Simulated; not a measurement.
# CuO2Ca2Br2, PBE: a self-consistent calculation at fixed positions

Program: an electronic-structure code (development build), plane waves with its own PAW datasets. The cell is strained, with displaced atoms. It was generated, and needn't be a real material.

## Input

Lengths are in Å, energies in eV and positions fractional. Keys for the starting density, mixing and convergence are left out.

```yaml
crystal:
  lattice:
    - [0.021363, 3.694259, -0.054355]
    - [4.01367, 0.021363, -0.140679]
    - [2.330894, 1.978894, -8.818464]
  atoms:
    - { symbol: Cu, position: [0.999367, 0.036881, 0.985631] }
    - { symbol: O, position: [0.529842, 0.98519, 0.991169] }
    - { symbol: O, position: [0.035296, 0.520383, 0.986425] }
    - { symbol: Ca, position: [0.419731, 0.38477, 0.183108] }
    - { symbol: Ca, position: [0.571143, 0.61109, 0.811767] }
    - { symbol: Br, position: [0.20109, 0.144987, 0.644749] }
    - { symbol: Br, position: [0.829617, 0.848436, 0.335105] }
kpoints:
  mp_grid: { grid: [5, 5, 2], shift: [0.0, 0.5, 0.0] }
magnetization:
  spin_polarized: false
scf:
  occupations: { method: gaussian, width: 0.1483 }
  lower_state_search: "off"
hamiltonian:
  pseudopotentials: { kind: paw }
  xc: pbe
basis:
  ecutwfc: 420
```

## Result

- Free energy: -16967.8323 eV per cell, -2423.9760 eV per atom (its zero depends on the PAW datasets)
- Energy extrapolated to zero smearing: -16967.8287 eV per cell
- Valence electrons: 65
- k-points at the start of the run: 26
- Spin: not polarised

Electrons near each atom are the smooth valence density's integral over a sphere (radii in Å: Cu 1.40, O 0.95, Ca 1.40, Br 1.40). The spheres may overlap, only waves up to 11 Å⁻¹ are summed, and the values aren't ionic charges.

| Atom | Electrons |
|---|---|
| Cu 1 | 19.46 |
| O 2 | 5.73 |
| O 3 | 5.67 |
| Ca 4 | 8.45 |
| Ca 5 | 8.56 |
| Br 6 | 6.14 |
| Br 7 | 6.15 |

Long-wave Fourier components of the smooth valence density, as its integral over the cell times exp(-iG·r), in electrons:

| h k l | d, Å | Re | Im |
|---|---|---|---|
| 0 0 1 | 8.702 | 29.9 | 2.16 |
| 0 0 2 | 4.351 | 13.5 | 3.68 |
| 0 1 1 | 3.966 | 6.31 | -1.40 |
| 0 1 0 | 3.845 | 10.3 | -2.53 |
| 1 0 1 | 3.633 | 9.75 | 0.84 |
| 1 0 0 | 3.592 | 7.07 | -0.73 |
| 0 1 2 | 3.411 | 8.77 | -1.03 |
| 0 1 -1 | 3.193 | 11.2 | -3.24 |
| 1 0 2 | 3.156 | 11.4 | 2.83 |
| 1 0 -1 | 3.076 | 9.36 | -0.57 |
| 0 0 3 | 2.901 | 17.2 | 6.15 |
| 1 1 1 | 2.728 | 20.4 | -0.11 |
| 0 1 3 | 2.724 | 26.9 | 2.41 |
| 1 -1 0 | 2.702 | 19.6 | 4.45 |

This state isn't known to be the ground state.
